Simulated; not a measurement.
# Ba2Fe2Cl5Br, PBE +U: a self-consistent calculation at fixed positions

Program: an electronic-structure code (development build), plane waves with its own PAW datasets. The cell is a crystal's, with a point defect. It was generated, and needn't be a real material.

## Input

Lengths are in Å, energies in eV and positions fractional. Keys for the starting density, mixing and convergence are left out.

```yaml
crystal:
  lattice:
    - [6.917434, 0.025097, -0.017783]
    - [-3.436982, 6.044648, 0.069862]
    - [-0.014, 0.055424, 5.559737]
  atoms:
    - { symbol: Ba, position: [0.332136, 0.656112, 0.261612] }
    - { symbol: Ba, position: [0.661245, 0.34437, 0.731481] }
    - { symbol: Fe, position: [0.998571, 0.987315, 0.980999], spin: 4.0 }
    - { symbol: Fe, position: [0.001372, 0.993227, 0.515338], spin: 4.0 }
    - { symbol: Cl, position: [0.144826, 0.33263, 0.737261] }
    - { symbol: Cl, position: [0.675358, 0.841805, 0.73611] }
    - { symbol: Br, position: [0.163813, 0.828619, 0.758319] }
    - { symbol: Cl, position: [0.851473, 0.68153, 0.235196] }
    - { symbol: Cl, position: [0.316993, 0.169706, 0.241932] }
    - { symbol: Cl, position: [0.83682, 0.136547, 0.260625] }
kpoints:
  mp_grid: { grid: [3, 3, 3], shift: [0.5, 0.0, 0.5] }
magnetization:
  spin_polarized: true
scf:
  occupations: { method: gaussian, width: 0.0288 }
hamiltonian:
  pseudopotentials: { kind: paw }
  xc: pbe
  hubbard:
    sites: [{ species: Fe, l: d, u_eff: 6.75 }]
    projectors: all-electron-ortho-atomic
basis:
  ecutwfc: 420
```

## Result

- Free energy: -29049.8442 eV per cell, -2904.9844 eV per atom (its zero depends on the PAW datasets)
- Energy extrapolated to zero smearing: -29049.8442 eV per cell
- Valence electrons: 94
- k-points at the start of the run: 14
- Spin: collinear
- Total spin moment of the cell: about 6.0 μB

Electrons near each atom are the smooth valence density's integral over a sphere (radii in Å: Ba 1.40, Fe 1.40, Cl 1.28, Br 1.40). The spheres may overlap, only waves up to 11 Å⁻¹ are summed, and the values aren't ionic charges. The spin moments are the program's own, from other spheres that don't overlap.

| Atom | Electrons | Spin moment, μB |
|---|---|---|
| Ba 1 | 7.28 | 0.02 |
| Ba 2 | 7.27 | 0.01 |
| Fe 3 | 15.84 | 2.67 |
| Fe 4 | 15.88 | 2.63 |
| Cl 5 | 6.31 | 0.02 |
| Cl 6 | 6.35 | 0.02 |
| Br 7 | 6.35 | 0.01 |
| Cl 8 | 6.34 | 0.02 |
| Cl 9 | 6.31 | 0.02 |
| Cl 10 | 6.33 | 0.02 |

Long-wave Fourier components of the smooth valence density, as its integral over the cell times exp(-iG·r), in electrons:

| h k l | d, Å | Re | Im |
|---|---|---|---|
| 0 1 0 | 6.056 | 28.3 | 2.30 |
| 1 0 0 | 6.026 | 29.9 | 0.04 |
| 1 -1 0 | 5.988 | 29.8 | -0.39 |
| 0 0 1 | 5.559 | -1.60 | 2.71 |
| 0 1 1 | 4.137 | 1.37 | 2.96 |
| 1 -1 -1 | 4.104 | -0.76 | -3.24 |
| 1 0 1 | 4.097 | -1.45 | 1.96 |
| 1 0 -1 | 4.075 | 2.45 | -2.66 |
| 0 1 -1 | 4.055 | -0.82 | -0.35 |
| 1 -1 1 | 4.045 | 1.36 | -0.50 |
| 1 1 0 | 3.498 | 24.3 | 2.96 |
| 1 -2 0 | 3.476 | 25.5 | -1.06 |
| 2 -1 0 | 3.459 | 25.3 | -0.35 |
| 0 2 0 | 3.028 | 10.6 | 2.36 |

This state isn't known to be the ground state.
